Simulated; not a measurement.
# Pd8Y6, LDA: a self-consistent calculation at fixed positions

Program: an electronic-structure code (development build), plane waves with its own PAW datasets. The cell is a known structure type with other elements put in, at an estimated volume. It was generated, and needn't be a real material.

## Input

Lengths are in Å, energies in eV and positions fractional. Keys for the starting density, mixing and convergence are left out.

```yaml
crystal:
  lattice:
    - [6.405513, 3.698227, 1.905399]
    - [-6.405513, 3.698227, 1.905399]
    - [0.0, -7.396445, 1.905399]
  atoms:
    - { symbol: Pd, position: [0.43849, 0.76584, 0.92842] }
    - { symbol: Pd, position: [0.92842, 0.43849, 0.76584] }
    - { symbol: Pd, position: [0.76584, 0.92842, 0.43849] }
    - { symbol: Pd, position: [0.56151, 0.23416, 0.07158] }
    - { symbol: Pd, position: [0.07158, 0.56151, 0.23416] }
    - { symbol: Pd, position: [0.23416, 0.07158, 0.56151] }
    - { symbol: Pd, position: [0.0, 0.0, 0.0] }
    - { symbol: Pd, position: [0.5, 0.5, 0.5] }
    - { symbol: "Y", position: [0.26988, 0.39689, 0.01303] }
    - { symbol: "Y", position: [0.01303, 0.26988, 0.39689] }
    - { symbol: "Y", position: [0.39689, 0.01303, 0.26988] }
    - { symbol: "Y", position: [0.73012, 0.60311, 0.98697] }
    - { symbol: "Y", position: [0.98697, 0.73012, 0.60311] }
    - { symbol: "Y", position: [0.60311, 0.98697, 0.73012] }
kpoints:
  mp_grid: { grid: [4, 4, 4], shift: [0.0, 0.0, 0.0] }
magnetization:
  spin_polarized: false
scf:
  occupations: { method: gaussian, width: 0.0444 }
  lower_state_search: "off"
hamiltonian:
  pseudopotentials: { kind: paw }
  xc: lda
basis:
  ecutwfc: 420
```

## Result

- Free energy: -77242.9567 eV per cell, -5517.3540 eV per atom (its zero depends on the PAW datasets)
- Energy extrapolated to zero smearing: -77242.9540 eV per cell
- Valence electrons: 210
- k-points at the start of the run: 14
- Spin: not polarised

Electrons near each atom are the smooth valence density's integral over a sphere (radii in Å: Pd 1.40, Y 1.40). The spheres may overlap, only waves up to 11 Å⁻¹ are summed, and the values aren't ionic charges.

| Atom | Electrons |
|---|---|
| Pd 1 | 17.43 |
| Pd 2 | 17.43 |
| Pd 3 | 17.43 |
| Pd 4 | 17.43 |
| Pd 5 | 17.43 |
| Pd 6 | 17.43 |
| Pd 7 | 17.46 |
| Pd 8 | 17.32 |
| Y 9 | 9.01 |
| Y 10 | 9.01 |
| Y 11 | 9.01 |
| Y 12 | 9.01 |
| Y 13 | 9.01 |
| Y 14 | 9.01 |

Long-wave Fourier components of the smooth valence density, as its integral over the cell times exp(-iG·r), in electrons:

| h k l | d, Å | Re | Im |
|---|---|---|---|
| 0 1 -1 | 6.405 | 0.21 | 0.00 |
| 1 0 -1 | 6.405 | 0.21 | 0.00 |
| 1 -1 0 | 6.405 | 0.21 | 0.00 |
| 0 0 1 | 5.081 | 3.45 | 0.00 |
| 0 1 0 | 5.081 | 3.45 | 0.00 |
| 1 0 0 | 5.081 | 3.45 | 0.00 |
| 1 1 -1 | 3.981 | -16.7 | 0.00 |
| 1 -1 1 | 3.981 | -16.7 | 0.00 |
| 1 -1 -1 | 3.981 | -16.7 | 0.00 |
| 1 1 -2 | 3.698 | 23.9 | 0.00 |
| 1 -2 1 | 3.698 | 23.9 | 0.00 |
| 2 -1 -1 | 3.698 | 23.9 | 0.00 |
| 0 1 -2 | 3.381 | 35.0 | 0.00 |
| 1 0 -2 | 3.381 | -12.7 | 0.00 |

This state isn't known to be the ground state.
